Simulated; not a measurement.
# Rh2O4, r2SCAN +U with spin-orbit coupling: a self-consistent calculation at fixed positions

Program: an electronic-structure code (development build), plane waves with its own PAW datasets. The cell is a known structure type with other elements put in, at an estimated volume. It was generated, and needn't be a real material.

## Input

Lengths are in Å, energies in eV and positions fractional. Keys for the starting density, mixing and convergence are left out.

```yaml
crystal:
  lattice:
    - [4.66816598, 0.0, 0.0]
    - [0.0, 4.66816598, 0.0]
    - [0.0, 0.0, 3.06862673]
  atoms:
    - { symbol: Rh, position: [0.0, 0.0, 0.0] }
    - { symbol: Rh, position: [0.5, 0.5, 0.5] }
    - { symbol: O, position: [0.304, 0.304, 0.0] }
    - { symbol: O, position: [0.696, 0.696, 0.0] }
    - { symbol: O, position: [0.804, 0.196, 0.5] }
    - { symbol: O, position: [0.196, 0.804, 0.5] }
kpoints:
  mp_grid: { grid: [4, 4, 6], shift: [0.0, 0.0, 0.5] }
magnetization:
  noncollinear: true
  spin_orbit: true
scf:
  occupations: { method: fermi_dirac }
hamiltonian:
  pseudopotentials: { kind: paw_fr }
  xc: r2scan
  hubbard:
    projectors: all-electron-ortho-atomic
    sites: [{ species: Rh, l: d, u_eff: 1.94 }]
basis:
  ecutwfc: 500
```

## Result

- Free energy: -15083.2777 eV per cell, -2513.8796 eV per atom (its zero depends on the PAW datasets)
- Energy extrapolated to zero smearing: -15083.2144 eV per cell
- Valence electrons: 58
- k-points at the start of the run: 18
- Spin: spinor wavefunctions, with every site's spin moment under 0.01 μB

Electrons near each atom are the smooth valence density's integral over a sphere (radii in Å: Rh 1.40, O 0.95). The spheres may overlap, only waves up to 11 Å⁻¹ are summed, and the values aren't ionic charges.

| Atom | Electrons |
|---|---|
| Rh 1 | 16.65 |
| Rh 2 | 16.65 |
| O 3 | 5.66 |
| O 4 | 5.66 |
| O 5 | 5.66 |
| O 6 | 5.66 |

Eigenvalues of the Hubbard occupation matrices (spin and orbital together):

- Rh 1 4d: 0.43 0.43 0.46 0.46 0.85 0.85 0.92 0.92 0.98 0.98
- Rh 2 4d: 0.43 0.43 0.46 0.46 0.85 0.85 0.92 0.92 0.98 0.98

Long-wave Fourier components of the smooth valence density, as its integral over the cell times exp(-iG·r), in electrons:

| h k l | d, Å | Re | Im |
|---|---|---|---|
| 1 1 0 | 3.301 | 24.5 | 0.00 |
| 1 -1 0 | 3.301 | 24.5 | 0.00 |
| 0 1 1 | 2.564 | 13.0 | 0.00 |
| 0 1 -1 | 2.564 | 13.0 | 0.00 |
| 1 0 1 | 2.564 | 13.0 | 0.00 |
| 1 0 -1 | 2.564 | 13.0 | 0.00 |
| 0 2 0 | 2.334 | 5.33 | 0.00 |
| 2 0 0 | 2.334 | 5.33 | 0.00 |
| 1 1 1 | 2.248 | -12.2 | 0.00 |
| 1 1 -1 | 2.248 | -12.2 | 0.00 |
| 1 -1 1 | 2.248 | 12.2 | 0.00 |
| 1 -1 -1 | 2.248 | 12.2 | 0.00 |
| 1 2 0 | 2.088 | 7.52 | 0.00 |
| 1 -2 0 | 2.088 | -7.52 | 0.00 |

A later search on this cell and these settings reached a state 18 meV per atom lower, so the state above isn't the ground state.
